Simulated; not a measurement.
# Lu4In4Ru4, a composed functional: a self-consistent calculation at fixed positions

Program: an electronic-structure code (development build), plane waves with its own PAW datasets. The cell is a known structure type with other elements put in, then strained and with its atoms displaced. It was generated, and needn't be a real material.

## Input

Lengths are in Å, energies in eV and positions fractional. Keys for the starting density, mixing and convergence are left out.

```yaml
crystal:
  lattice:
    - [6.619088, -0.142889, -0.169504]
    - [-0.085514, 4.380971, 0.063571]
    - [-0.208277, 0.130522, 8.467172]
  atoms:
    - { symbol: Lu, position: [0.074575, 0.26634, 0.787015] }
    - { symbol: Lu, position: [0.471824, 0.746366, 0.309639] }
    - { symbol: Lu, position: [0.56155, 0.227846, 0.66896] }
    - { symbol: Lu, position: [0.945167, 0.744017, 0.190396] }
    - { symbol: In, position: [0.151623, 0.253638, 0.439985] }
    - { symbol: In, position: [0.358974, 0.768959, 0.949212] }
    - { symbol: In, position: [0.611392, 0.280199, 0.072699] }
    - { symbol: In, position: [0.861583, 0.743865, 0.609821] }
    - { symbol: Ru, position: [0.74564, 0.244878, 0.329922] }
    - { symbol: Ru, position: [0.78089, 0.752505, 0.886963] }
    - { symbol: Ru, position: [0.232949, 0.279386, 0.144471] }
    - { symbol: Ru, position: [0.222159, 0.769864, 0.645298] }
kpoints:
  mp_grid: { grid: [3, 4, 2], shift: [0.0, 0.5, 0.5] }
magnetization:
  spin_polarized: false
scf:
  occupations: { method: fermi_dirac, width: 0.0214 }
  lower_state_search: "off"
hamiltonian:
  pseudopotentials: { kind: paw }
  xc: { exchange: pbe, correlation: lyp }
basis:
  ecutwfc: 420
```

## Result

- Free energy: -104765.7796 eV per cell, -8730.4816 eV per atom (its zero depends on the PAW datasets)
- Energy extrapolated to zero smearing: -104765.7741 eV per cell
- Valence electrons: 216
- k-points at the start of the run: 12
- Spin: not polarised

Electrons near each atom are the smooth valence density's integral over a sphere (radii in Å: Lu 1.40, In 1.40, Ru 1.40). The spheres may overlap, only waves up to 11 Å⁻¹ are summed, and the values aren't ionic charges.

| Atom | Electrons |
|---|---|
| Lu 1 | 23.10 |
| Lu 2 | 22.98 |
| Lu 3 | 22.87 |
| Lu 4 | 23.03 |
| In 5 | 11.74 |
| In 6 | 11.70 |
| In 7 | 11.95 |
| In 8 | 11.96 |
| Ru 9 | 15.38 |
| Ru 10 | 15.24 |
| Ru 11 | 15.25 |
| Ru 12 | 15.43 |

Long-wave Fourier components of the smooth valence density, as its integral over the cell times exp(-iG·r), in electrons:

| h k l | d, Å | Re | Im |
|---|---|---|---|
| 0 0 1 | 8.457 | -0.08 | -2.00 |
| 1 0 0 | 6.609 | 2.73 | -0.08 |
| 1 0 -1 | 5.337 | 0.29 | -7.17 |
| 1 0 1 | 5.087 | 12.4 | 9.82 |
| 0 1 0 | 4.377 | -1.95 | 0.54 |
| 0 0 2 | 4.228 | -46.8 | -14.2 |
| 0 1 1 | 3.933 | 15.2 | 12.6 |
| 0 1 -1 | 3.843 | -23.8 | 2.11 |
| 1 -1 0 | 3.718 | 1.76 | -3.76 |
| 1 0 -2 | 3.644 | -3.71 | 0.46 |
| 1 1 0 | 3.584 | -9.90 | 5.53 |
| 1 0 2 | 3.485 | -14.6 | -6.64 |
| 1 -1 -1 | 3.471 | 8.80 | 1.50 |
| 1 -1 1 | 3.341 | 18.1 | -4.57 |

This state isn't known to be the ground state.
